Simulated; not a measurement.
# F8Li2Au2, r2SCAN: a self-consistent calculation at fixed positions

Program: an electronic-structure code (development build), plane waves with its own PAW datasets. The cell is a known structure type with other elements put in, then strained and with its atoms displaced. It was generated, and needn't be a real material.

## Input

Lengths are in Å, energies in eV and positions fractional. Keys for the starting density, mixing and convergence are left out.

```yaml
crystal:
  lattice:
    - [0.005014, 5.375522, 0.00076]
    - [5.39287, 0.005014, 0.001247]
    - [2.697782, 2.689561, -5.012351]
  atoms:
    - { symbol: F, position: [0.797823, 0.308299, 0.71859] }
    - { symbol: F, position: [0.298671, 0.49798, 0.758583] }
    - { symbol: F, position: [0.420027, 0.98464, 0.718994] }
    - { symbol: F, position: [0.970682, 0.827674, 0.738754] }
    - { symbol: F, position: [0.665379, 0.536161, 0.271422] }
    - { symbol: F, position: [0.211082, 0.688294, 0.251629] }
    - { symbol: F, position: [0.042032, 0.204183, 0.257329] }
    - { symbol: F, position: [0.54793, 0.036795, 0.255727] }
    - { symbol: Li, position: [0.223233, 0.25072, 0.518459] }
    - { symbol: Li, position: [0.760944, 0.760372, 0.484849] }
    - { symbol: Au, position: [0.499941, 0.992075, 0.996284] }
    - { symbol: Au, position: [0.0054, 0.480573, 0.022483] }
kpoints:
  mp_grid: { grid: [4, 4, 4], shift: [0.5, 0.0, 0.0] }
magnetization:
  spin_polarized: false
scf:
  occupations: { method: fermi_dirac }
  lower_state_search: "off"
hamiltonian:
  pseudopotentials: { kind: paw }
  xc: r2scan
basis:
  ecutwfc: 500
```

## Result

- Free energy: -33211.6070 eV per cell, -2767.6339 eV per atom (its zero depends on the PAW datasets)
- Energy extrapolated to zero smearing: -33211.6070 eV per cell
- Valence electrons: 100
- k-points at the start of the run: 32
- Spin: not polarised

Electrons near each atom are the smooth valence density's integral over a sphere (radii in Å: F 0.96, Li 1.40, Au 1.40). The spheres may overlap, only waves up to 11 Å⁻¹ are summed, and the values aren't ionic charges.

| Atom | Electrons |
|---|---|
| F 1 | 6.77 |
| F 2 | 6.94 |
| F 3 | 6.72 |
| F 4 | 6.72 |
| F 5 | 6.75 |
| F 6 | 6.82 |
| F 7 | 6.98 |
| F 8 | 6.76 |
| Li 9 | 2.67 |
| Li 10 | 2.44 |
| Au 11 | 18.58 |
| Au 12 | 19.40 |

Long-wave Fourier components of the smooth valence density, as its integral over the cell times exp(-iG·r), in electrons:

| h k l | d, Å | Re | Im |
|---|---|---|---|
| 0 0 1 | 5.013 | 22.2 | -1.89 |
| 0 1 0 | 4.750 | 0.32 | -1.09 |
| 0 1 1 | 4.749 | -1.03 | 3.38 |
| 1 0 0 | 4.738 | -0.49 | -2.80 |
| 1 0 1 | 4.737 | 1.71 | -2.25 |
| 1 1 1 | 3.811 | -32.9 | 3.63 |
| 1 -1 0 | 3.804 | -33.6 | 3.25 |
| 1 1 0 | 3.035 | -22.3 | -2.37 |
| 1 1 2 | 3.033 | -31.7 | 1.39 |
| 1 -1 1 | 3.030 | -21.4 | 3.93 |
| 1 -1 -1 | 3.030 | -28.7 | 2.97 |
| 0 1 -1 | 2.841 | -0.32 | -2.99 |
| 0 1 2 | 2.840 | -1.44 | -0.55 |
| 1 0 -1 | 2.839 | -1.58 | -1.94 |

This state isn't known to be the ground state.
